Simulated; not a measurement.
# Cl12S4Pd2, a composed functional: a self-consistent calculation at fixed positions

Program: an electronic-structure code (development build), plane waves with its own PAW datasets. The cell is disordered. It was generated, and needn't be a real material.

## Input

Lengths are in Å, energies in eV and positions fractional. Keys for the starting density, mixing and convergence are left out.

```yaml
crystal:
  lattice:
    - [8.803474, -0.152248, 0.184163]
    - [1.422645, 6.569138, -1.222431]
    - [-0.064666, -1.375153, 8.910185]
  atoms:
    - { symbol: Cl, position: [0.616716, 0.71382, 0.220841] }
    - { symbol: Cl, position: [0.579782, 0.184173, 0.354276] }
    - { symbol: Cl, position: [0.823132, 0.294973, 0.17806] }
    - { symbol: Cl, position: [0.250821, 0.947084, 0.741889] }
    - { symbol: S, position: [0.145762, 0.540776, 0.709743] }
    - { symbol: S, position: [0.095237, 0.350381, 0.995728] }
    - { symbol: S, position: [0.783387, 0.461265, 0.870714] }
    - { symbol: S, position: [0.778359, 0.514891, 0.534467] }
    - { symbol: Cl, position: [0.422459, 0.29941, 0.093572] }
    - { symbol: Cl, position: [0.567158, 0.04431, 0.769196] }
    - { symbol: Cl, position: [0.08669, 0.448063, 0.354535] }
    - { symbol: Cl, position: [0.365937, 0.645197, 0.415786] }
    - { symbol: Pd, position: [0.291253, 0.86524, 0.079455] }
    - { symbol: Pd, position: [0.910909, 0.992827, 0.601487] }
    - { symbol: Cl, position: [0.495818, 0.446644, 0.693117] }
    - { symbol: Cl, position: [0.251793, 0.106083, 0.468855] }
    - { symbol: Cl, position: [0.969118, 0.789681, 0.219593] }
    - { symbol: Cl, position: [0.88729, 0.872967, 0.923201] }
kpoints:
  mp_grid: { grid: [2, 3, 2], shift: [0.0, 0.0, 0.0] }
magnetization:
  spin_polarized: false
scf:
  occupations: { method: fermi_dirac, width: 0.0105 }
  lower_state_search: "off"
hamiltonian:
  pseudopotentials: { kind: paw }
  xc: { exchange: rpbe, correlation: pbe }
basis:
  ecutwfc: 420
```

## Result

- Free energy: -30564.1936 eV per cell, -1698.0108 eV per atom (its zero depends on the PAW datasets)
- Energy extrapolated to zero smearing: -30564.1874 eV per cell
- Valence electrons: 144
- k-points at the start of the run: 8
- Spin: not polarised

Electrons near each atom are the smooth valence density's integral over a sphere (radii in Å: Cl 1.28, S 1.32, Pd 1.40). The spheres may overlap, only waves up to 11 Å⁻¹ are summed, and the values aren't ionic charges.

| Atom | Electrons |
|---|---|
| Cl 1 | 5.91 |
| Cl 2 | 5.90 |
| Cl 3 | 5.91 |
| Cl 4 | 5.93 |
| S 5 | 4.65 |
| S 6 | 4.63 |
| S 7 | 4.65 |
| S 8 | 4.65 |
| Cl 9 | 5.93 |
| Cl 10 | 5.93 |
| Cl 11 | 5.91 |
| Cl 12 | 5.91 |
| Pd 13 | 16.65 |
| Pd 14 | 16.64 |
| Cl 15 | 5.92 |
| Cl 16 | 5.93 |
| Cl 17 | 5.96 |
| Cl 18 | 5.93 |

Long-wave Fourier components of the smooth valence density, as its integral over the cell times exp(-iG·r), in electrons:

| h k l | d, Å | Re | Im |
|---|---|---|---|
| 1 0 0 | 8.620 | 6.38 | -7.00 |
| 0 0 1 | 8.497 | -1.54 | -2.55 |
| 0 1 0 | 6.325 | 13.9 | 5.80 |
| 1 0 1 | 6.319 | -11.9 | -2.44 |
| 0 1 -1 | 6.152 | -2.82 | -1.57 |
| 1 0 -1 | 5.815 | 1.19 | -14.7 |
| 1 1 0 | 5.683 | 15.2 | 0.18 |
| 1 1 -1 | 5.372 | 4.10 | -16.1 |
| 1 -1 1 | 4.709 | -16.5 | 1.40 |
| 1 -1 0 | 4.665 | -2.70 | -9.36 |
| 0 1 1 | 4.416 | 3.58 | 15.6 |
| 2 0 0 | 4.310 | -4.37 | 18.4 |
| 1 1 1 | 4.265 | -13.1 | -5.80 |
| 0 0 2 | 4.248 | -0.96 | -19.7 |

This state isn't known to be the ground state.
